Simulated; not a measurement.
# NiCe, a composed functional: a self-consistent calculation at fixed positions

Program: an electronic-structure code (development build), plane waves with its own PAW datasets. The cell is a known structure type with other elements put in, at an estimated volume. It was generated, and needn't be a real material.

## Input

Lengths are in Å, energies in eV and positions fractional. Keys for the starting density, mixing and convergence are left out.

```yaml
crystal:
  lattice:
    - [3.600842, 0.0, 0.0]
    - [0.0, 3.600842, 0.0]
    - [0.0, 0.0, 3.600842]
  atoms:
    - { symbol: Ni, position: [0.0, 0.0, 0.0] }
    - { symbol: Ce, position: [0.5, 0.5, 0.5] }
kpoints:
  mp_grid: { grid: [5, 5, 5], shift: [0.5, 0.5, 0.5] }
magnetization:
  spin_polarized: false
scf:
  occupations: { method: fermi_dirac }
  lower_state_search: "off"
hamiltonian:
  pseudopotentials: { kind: paw }
  xc: { exchange: slater, correlation: lyp }
basis:
  ecutwfc: 420
```

## Result

- Free energy: -12068.7825 eV per cell, -6034.3913 eV per atom (its zero depends on the PAW datasets)
- Energy extrapolated to zero smearing: -12068.6680 eV per cell
- Valence electrons: 30
- k-points at the start of the run: 10
- Spin: not polarised

Electrons near each atom are the smooth valence density's integral over a sphere (radii in Å: Ni 1.38, Ce 1.40). The spheres may overlap, only waves up to 11 Å⁻¹ are summed, and the values aren't ionic charges.

| Atom | Electrons |
|---|---|
| Ni 1 | 17.33 |
| Ce 2 | 9.36 |

Long-wave Fourier components of the smooth valence density, as the integral over the cell of the density times exp(-iG·r), in electrons:

| h k l | d, Å | Re | Im |
|---|---|---|---|
| 0 0 1 | 3.601 | 8.81 | 0.00 |
| 0 1 0 | 3.601 | 8.81 | 0.00 |
| 1 0 0 | 3.601 | 8.81 | 0.00 |
| 0 1 1 | 2.546 | 15.7 | 0.00 |
| 0 1 -1 | 2.546 | 15.7 | 0.00 |
| 1 0 1 | 2.546 | 15.7 | 0.00 |
| 1 0 -1 | 2.546 | 15.7 | 0.00 |
| 1 1 0 | 2.546 | 15.7 | 0.00 |
| 1 -1 0 | 2.546 | 15.7 | 0.00 |
| 1 1 1 | 2.079 | 8.86 | 0.00 |
| 1 1 -1 | 2.079 | 8.86 | 0.00 |
| 1 -1 1 | 2.079 | 8.86 | 0.00 |
| 1 -1 -1 | 2.079 | 8.86 | 0.00 |
| 0 0 2 | 1.800 | 10.3 | 0.00 |

This state isn't known to be the ground state. Spin polarisation was switched off, and a magnetic state may lie much lower.
